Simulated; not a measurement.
# HgPd, a composed functional: a self-consistent calculation at fixed positions

Program: an electronic-structure code (development build), plane waves with its own PAW datasets. The cell matches entry 9004221 of the Crystallography Open Database, at 0.974 times its volume per atom.

## Input

Lengths are in Å, energies in eV and positions fractional. Keys for the starting density, mixing and convergence are left out.

```yaml
crystal:
  lattice:
    - [2.999906, 0.0, 0.0]
    - [0.0, 2.999906, 0.0]
    - [0.0, 0.0, 3.670077]
  atoms:
    - { symbol: Hg, position: [0.0, 0.0, 0.0] }
    - { symbol: Pd, position: [0.5, 0.5, 0.5], spin: 1.0 }
kpoints:
  mp_grid: { grid: [4, 4, 3], shift: [0, 0, 0] }
magnetization:
  spin_polarized: true
scf:
  occupations: { method: fermi_dirac }
hamiltonian:
  pseudopotentials: { kind: paw }
  xc:
    exchange: pbe
    correlation: pbe
    exx: { coeff: 0.311, omega: 0.213 }
basis:
  ecutwfc: 420
```

## Result

The hybrid ran on the mesh above. Its free energy and density were then corrected to a 6×6×5 mesh, by adding the change that a PBE run showed between the two meshes.

- Free energy: -20794.0945 eV per cell, -10397.0473 eV per atom (its zero depends on the PAW datasets)
- Valence electrons: 38
- k-points at the start of the run: 12
- Spin: collinear
- Total spin moment of the cell: about 0.1 μB

Electrons near each atom are the smooth valence density's integral over a sphere (radii in Å: Hg 1.40, Pd 1.40). The spheres may overlap, only waves up to 11 Å⁻¹ are summed, and the values aren't ionic charges. The spin moments are the program's own, from other spheres that don't overlap.

| Atom | Electrons | Spin moment, μB |
|---|---|---|
| Hg 1 | 18.74 | 0.01 |
| Pd 2 | 17.41 | 0.07 |

Long-wave Fourier components of the smooth valence density, as its integral over the cell times exp(-iG·r), in electrons:

| h k l | d, Å | Re | Im |
|---|---|---|---|
| 0 0 1 | 3.670 | 0.99 | 0.00 |
| 0 1 0 | 3.000 | 0.78 | 0.00 |
| 1 0 0 | 3.000 | 0.78 | 0.00 |
| 0 1 1 | 2.323 | 18.7 | 0.00 |
| 0 1 -1 | 2.323 | 18.7 | 0.00 |
| 1 0 1 | 2.323 | 18.7 | 0.00 |
| 1 0 -1 | 2.323 | 18.7 | 0.00 |
| 1 1 0 | 2.121 | 16.6 | 0.00 |
| 1 -1 0 | 2.121 | 16.6 | 0.00 |
| 1 1 1 | 1.837 | 0.25 | 0.00 |
| 1 1 -1 | 1.837 | 0.25 | 0.00 |
| 1 -1 1 | 1.837 | 0.25 | 0.00 |
| 1 -1 -1 | 1.837 | 0.25 | 0.00 |
| 0 0 2 | 1.835 | 13.2 | 0.00 |

This state isn't known to be the ground state.
